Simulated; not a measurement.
# MnO2Li, PBE: a self-consistent calculation at fixed positions

Program: an electronic-structure code (development build), plane waves with its own PAW datasets. The cell is a known structure type with other elements put in, at an estimated volume. It was generated, and needn't be a real material.

## Input

Lengths are in Å, energies in eV and positions fractional. Keys for the starting density, mixing and convergence are left out.

```yaml
crystal:
  lattice:
    - [2.87284551, 0.0, 0.0]
    - [-1.43642275, 2.48796254, 0.0]
    - [-1.43642275, 0.82932051, 4.98616301]
  atoms:
    - { symbol: Mn, position: [0.5, 0.5, 0.5] }
    - { symbol: O, position: [0.2418, 0.7582, 0.7254] }
    - { symbol: O, position: [0.7582, 0.2418, 0.2746] }
    - { symbol: Li, position: [0.0, 0.0, 0.0] }
kpoints:
  mp_grid: { grid: [7, 7, 4], shift: [0.5, 0.5, 0.0] }
magnetization:
  spin_polarized: false
scf:
  occupations: { method: methfessel_paxton, width: 0.0151 }
  lower_state_search: "off"
hamiltonian:
  pseudopotentials: { kind: paw }
  xc: pbe
basis:
  ecutwfc: 420
```

## Result

- Free energy: -5239.8683 eV per cell, -1309.9671 eV per atom (its zero depends on the PAW datasets)
- Energy extrapolated to zero smearing: -5239.8682 eV per cell
- Valence electrons: 30
- k-points at the start of the run: 60
- Spin: not polarised

Electrons near each atom are the smooth valence density's integral over a sphere (radii in Å: Mn 1.40, O 0.95, Li 1.40). The spheres may overlap, only waves up to 11 Å⁻¹ are summed, and the values aren't ionic charges.

| Atom | Electrons |
|---|---|
| Mn 1 | 15.26 |
| O 2 | 5.69 |
| O 3 | 5.69 |
| Li 4 | 3.18 |

Long-wave Fourier components of the smooth valence density, as its integral over the cell times exp(-iG·r), in electrons:

| h k l | d, Å | Re | Im |
|---|---|---|---|
| 0 0 1 | 4.986 | -12.1 | 0.00 |
| 0 0 2 | 2.493 | 3.38 | 0.00 |
| 0 1 0 | 2.454 | -6.95 | 0.00 |
| 1 0 0 | 2.454 | -6.95 | 0.00 |
| 1 -1 -1 | 2.454 | -6.95 | 0.00 |
| 1 0 -1 | 2.361 | 3.07 | 0.00 |
| 0 1 1 | 2.361 | 3.07 | 0.00 |
| 1 -1 0 | 2.361 | 3.06 | 0.00 |
| 0 1 -1 | 2.071 | 15.4 | 0.00 |
| 1 0 1 | 2.071 | 15.4 | 0.00 |
| 1 -1 -2 | 2.071 | 15.4 | 0.00 |
| 1 0 -2 | 1.913 | -4.30 | 0.00 |
| 0 1 2 | 1.913 | -4.30 | 0.00 |
| 1 -1 1 | 1.913 | -4.30 | 0.00 |

This state isn't known to be the ground state.
